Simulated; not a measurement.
# Mg2Mn4O8, PBE: a self-consistent calculation at fixed positions

Program: an electronic-structure code (development build), plane waves with its own PAW datasets. The cell is disordered. It was generated, and needn't be a real material.

## Input

Lengths are in Å, energies in eV and positions fractional. Keys for the starting density, mixing and convergence are left out.

```yaml
crystal:
  lattice:
    - [5.1563, -0.291557, -0.243784]
    - [-0.481322, 6.42988, 0.295382]
    - [-0.630643, 0.79847, 5.312065]
  atoms:
    - { symbol: Mg, position: [0.500448, 0.687807, 0.674807] }
    - { symbol: Mg, position: [0.979743, 0.636537, 0.505797] }
    - { symbol: Mn, position: [0.337912, 0.61533, 0.147724] }
    - { symbol: Mn, position: [0.958637, 0.855527, 0.896611] }
    - { symbol: Mn, position: [0.6963, 0.04835, 0.143461] }
    - { symbol: Mn, position: [0.243783, 0.290323, 0.550782] }
    - { symbol: O, position: [0.603137, 0.232215, 0.38766] }
    - { symbol: O, position: [0.96412, 0.219245, 0.836419] }
    - { symbol: O, position: [0.633909, 0.150118, 0.714623] }
    - { symbol: O, position: [0.369602, 0.9679, 0.810167] }
    - { symbol: O, position: [0.796, 0.452895, 0.923094] }
    - { symbol: O, position: [0.615208, 0.464286, 0.463671] }
    - { symbol: O, position: [0.218579, 0.907748, 0.264716] }
    - { symbol: O, position: [0.110142, 0.9671, 0.528035] }
kpoints:
  mp_grid: { grid: [4, 3, 4], shift: [0.5, 0.5, 0.5] }
magnetization:
  spin_polarized: false
scf:
  occupations: { method: fermi_dirac }
  lower_state_search: "off"
hamiltonian:
  pseudopotentials: { kind: paw }
  xc: pbe
basis:
  ecutwfc: 420
```

## Result

- Free energy: -23953.7505 eV per cell, -1710.9822 eV per atom (its zero depends on the PAW datasets)
- Energy extrapolated to zero smearing: -23953.3714 eV per cell
- Valence electrons: 128
- k-points at the start of the run: 24
- Spin: not polarised

Electrons near each atom are the smooth valence density's integral over a sphere (radii in Å: Mg 1.40, Mn 1.40, O 0.95). The spheres may overlap, only waves up to 11 Å⁻¹ are summed, and the values aren't ionic charges.

| Atom | Electrons |
|---|---|
| Mg 1 | 9.07 |
| Mg 2 | 9.18 |
| Mn 3 | 14.06 |
| Mn 4 | 14.23 |
| Mn 5 | 14.01 |
| Mn 6 | 14.23 |
| O 7 | 5.48 |
| O 8 | 5.40 |
| O 9 | 5.43 |
| O 10 | 5.48 |
| O 11 | 5.34 |
| O 12 | 5.59 |
| O 13 | 5.44 |
| O 14 | 5.51 |

Long-wave Fourier components of the smooth valence density, as its integral over the cell times exp(-iG·r), in electrons:

| h k l | d, Å | Re | Im |
|---|---|---|---|
| 0 1 0 | 6.290 | 8.10 | 4.52 |
| 0 0 1 | 5.240 | -5.18 | 7.51 |
| 1 0 0 | 5.068 | -1.59 | -2.80 |
| 0 1 1 | 4.444 | 15.8 | 15.4 |
| 1 -1 0 | 4.159 | -0.83 | -0.61 |
| 1 0 -1 | 3.948 | 6.89 | 4.43 |
| 1 1 0 | 3.763 | 16.0 | 13.2 |
| 1 -1 -1 | 3.727 | -19.0 | 2.78 |
| 0 1 -1 | 3.707 | 11.5 | 10.1 |
| 1 0 1 | 3.399 | 1.56 | 22.7 |
| 0 2 0 | 3.145 | 0.13 | -8.06 |
| 1 1 -1 | 3.058 | -0.70 | 15.7 |
| 1 1 1 | 3.055 | 26.9 | -5.51 |
| 0 2 1 | 2.944 | 4.18 | -12.4 |

This state isn't known to be the ground state.
